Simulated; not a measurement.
# In2, PBE: a self-consistent calculation at fixed positions

Program: an electronic-structure code (development build), plane waves with its own PAW datasets. The system is an isolated atom, molecule or cluster in a periodic box.

## Input

Lengths are in Å, energies in eV and positions fractional. Keys for the starting density, mixing and convergence are left out.

```yaml
crystal:
  lattice:
    - [5.914593, 0.0, 0.0]
    - [0.0, 9.025215, 0.0]
    - [0.0, 0.0, 6.154107]
  atoms:
    - { symbol: In, position: [0.51639, 0.360013, 0.652681] }
    - { symbol: In, position: [0.545914, 0.027758, 0.613482] }
kpoints:
  mp_grid: { grid: [1, 1, 1], shift: [0.0, 0.0, 0.0] }
magnetization:
  spin_polarized: false
scf:
  occupations: { method: fermi_dirac }
  lower_state_search: "off"
hamiltonian:
  pseudopotentials: { kind: paw }
  xc: pbe
basis:
  ecutwfc: 420
```

## Result

- Free energy: -11192.7033 eV per cell, -5596.3516 eV per atom (its zero depends on the PAW datasets)
- Energy extrapolated to zero smearing: -11192.6093 eV per cell
- Valence electrons: 26
- k-points at the start of the run: 1
- Spin: not polarised

Electrons near each atom are the smooth valence density's integral over a sphere (radii in Å: In 1.40). The spheres may overlap, only waves up to 11 Å⁻¹ are summed, and the values aren't ionic charges.

| Atom | Electrons |
|---|---|
| In 1 | 11.28 |
| In 2 | 11.28 |

Long-wave Fourier components of the smooth valence density, as its integral over the cell times exp(-iG·r), in electrons:

| h k l | d, Å | Re | Im |
|---|---|---|---|
| 0 1 0 | 9.025 | 4.04 | -11.0 |
| 0 0 1 | 6.154 | -14.8 | 16.4 |
| 1 0 0 | 5.915 | -21.6 | 4.28 |
| 0 1 1 | 5.085 | 3.75 | 7.14 |
| 0 1 -1 | 5.085 | -11.6 | 4.67 |
| 1 1 0 | 4.947 | -1.86 | 11.8 |
| 1 -1 0 | 4.947 | -4.48 | -7.33 |
| 0 2 0 | 4.513 | 7.22 | 6.14 |
| 1 0 1 | 4.264 | 9.96 | -16.7 |
| 1 0 -1 | 4.264 | 15.2 | 11.3 |
| 1 1 1 | 3.856 | -5.46 | -6.77 |
| 1 1 -1 | 3.856 | 10.4 | -6.76 |
| 1 -1 1 | 3.856 | 9.49 | 1.79 |
| 1 -1 -1 | 3.856 | -1.58 | 5.34 |

This state isn't known to be the ground state.
